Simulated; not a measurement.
# Ag2Se4Lu2, a composed functional: a self-consistent calculation at fixed positions

Program: an electronic-structure code (development build), plane waves with its own PAW datasets. The cell is a known structure type with other elements put in, then strained and with its atoms displaced. It was generated, and needn't be a real material.

## Input

Lengths are in Å, energies in eV and positions fractional. Keys for the starting density, mixing and convergence are left out.

```yaml
crystal:
  lattice:
    - [0.097008, 6.0819, -0.002103]
    - [6.002636, 0.097008, 0.037651]
    - [3.0137, 3.091472, -5.78503]
  atoms:
    - { symbol: Ag, position: [0.949104, 0.98473, 0.99269] }
    - { symbol: Ag, position: [0.751954, 0.2203, 0.497304] }
    - { symbol: Se, position: [0.428102, 0.365321, 0.737897] }
    - { symbol: Se, position: [0.620098, 0.116727, 0.24989] }
    - { symbol: Se, position: [0.874739, 0.84188, 0.761531] }
    - { symbol: Se, position: [0.12123, 0.618421, 0.253681] }
    - { symbol: Lu, position: [0.492885, 0.50972, 0.039898] }
    - { symbol: Lu, position: [0.267805, 0.809591, 0.50749] }
kpoints:
  mp_grid: { grid: [4, 4, 3], shift: [0.5, 0.5, 0.5] }
magnetization:
  spin_polarized: false
scf:
  occupations: { method: cold, width: 0.0401 }
  lower_state_search: "off"
hamiltonian:
  pseudopotentials: { kind: paw }
  xc: { exchange: { rpw86: 0.1, rpbe: 0.9 }, correlation: pbe }
basis:
  ecutwfc: 420
```

## Result

- Free energy: -66622.0009 eV per cell, -8327.7501 eV per atom (its zero depends on the PAW datasets)
- Energy extrapolated to zero smearing: -66622.0009 eV per cell
- Valence electrons: 152
- k-points at the start of the run: 24
- Spin: not polarised

Electrons near each atom are the smooth valence density's integral over a sphere (radii in Å: Ag 1.40, Se 1.40, Lu 1.40). The spheres may overlap, only waves up to 11 Å⁻¹ are summed, and the values aren't ionic charges.

| Atom | Electrons |
|---|---|
| Ag 1 | 18.14 |
| Ag 2 | 18.17 |
| Se 3 | 15.11 |
| Se 4 | 15.55 |
| Se 5 | 15.54 |
| Se 6 | 15.26 |
| Lu 7 | 23.18 |
| Lu 8 | 23.16 |

Long-wave Fourier components of the smooth valence density, as its integral over the cell times exp(-iG·r), in electrons:

| h k l | d, Å | Re | Im |
|---|---|---|---|
| 0 0 1 | 5.803 | -1.03 | -3.97 |
| 1 0 1 | 5.388 | -4.74 | 13.9 |
| 1 0 0 | 5.383 | -11.0 | 2.96 |
| 0 1 0 | 5.357 | 4.15 | 8.13 |
| 0 1 1 | 5.303 | -15.9 | 5.01 |
| 1 1 1 | 4.341 | 1.14 | 11.3 |
| 1 -1 0 | 4.204 | -0.78 | -3.88 |
| 1 1 0 | 3.490 | 60.3 | 46.3 |
| 1 1 2 | 3.462 | 57.8 | -57.4 |
| 1 -1 1 | 3.420 | 70.7 | 48.8 |
| 1 -1 -1 | 3.389 | 54.2 | -34.4 |
| 0 1 -1 | 3.270 | -10.2 | -3.97 |
| 1 0 2 | 3.265 | -7.27 | 9.08 |
| 1 0 -1 | 3.262 | 0.88 | 6.08 |

This state isn't known to be the ground state.
